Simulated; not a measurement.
# Sc2Au2Si2, HSE06: a self-consistent calculation at fixed positions

Program: an electronic-structure code (development build), plane waves with its own PAW datasets. The cell is strained, with displaced atoms. It was generated, and needn't be a real material.

## Input

Lengths are in Å, energies in eV and positions fractional. Keys for the starting density, mixing and convergence are left out.

```yaml
crystal:
  lattice:
    - [4.140652, 0.025392, 0.017509]
    - [-2.048335, 3.604002, -0.005725]
    - [0.02828, 0.00565, 6.692329]
  atoms:
    - { symbol: Sc, position: [0.948959, 0.998085, 0.514724] }
    - { symbol: Au, position: [0.675448, 0.34598, 0.227304] }
    - { symbol: Au, position: [0.696108, 0.387584, 0.796687] }
    - { symbol: Sc, position: [0.019377, 0.032333, 0.997104] }
    - { symbol: Si, position: [0.352385, 0.657885, 0.282003] }
    - { symbol: Si, position: [0.328172, 0.630771, 0.693309] }
kpoints:
  mp_grid: { grid: [3, 3, 2], shift: [0, 0, 0] }
magnetization:
  spin_polarized: false
scf:
  occupations: { method: fermi_dirac }
hamiltonian:
  pseudopotentials: { kind: paw }
  xc: hse06
basis:
  ecutwfc: 420
```

## Result

The hybrid ran on the mesh above. Its free energy and density were then corrected to a 5×5×3 mesh, by adding the change that a PBE run showed between the two meshes.

- Free energy: -31852.7883 eV per cell, -5308.7980 eV per atom (its zero depends on the PAW datasets)
- Valence electrons: 68
- k-points at the start of the run: 10
- Spin: not polarised

Electrons near each atom are the smooth valence density's integral over a sphere (radii in Å: Sc 1.40, Au 1.40, Si 1.40). The spheres may overlap, only waves up to 11 Å⁻¹ are summed, and the values aren't ionic charges.

| Atom | Electrons |
|---|---|
| Sc 1 | 9.68 |
| Au 2 | 18.29 |
| Au 3 | 18.31 |
| Sc 4 | 9.60 |
| Si 5 | 3.75 |
| Si 6 | 3.81 |

Long-wave Fourier components of the smooth valence density, as the integral over the cell of the density times exp(-iG·r), in electrons:

| h k l | d, Å | Re | Im |
|---|---|---|---|
| 0 0 1 | 6.692 | 5.68 | 0.38 |
| 0 1 0 | 3.616 | -5.66 | -18.6 |
| 1 0 0 | 3.612 | 1.66 | 23.4 |
| 1 -1 0 | 3.575 | 1.71 | -18.4 |
| 0 0 2 | 3.346 | -11.7 | 2.08 |
| 1 0 1 | 3.190 | -1.63 | 5.11 |
| 0 1 1 | 3.184 | -5.61 | -7.19 |
| 0 1 -1 | 3.179 | -1.14 | -4.27 |
| 1 0 -1 | 3.168 | -0.90 | 0.16 |
| 1 -1 1 | 3.162 | -1.46 | -4.67 |
| 1 -1 -1 | 3.144 | -1.70 | -9.28 |
| 1 0 2 | 2.465 | 14.7 | -15.1 |
| 0 1 2 | 2.458 | 23.1 | 7.83 |
| 0 1 -2 | 2.454 | 20.4 | 14.1 |

This state isn't known to be the ground state.
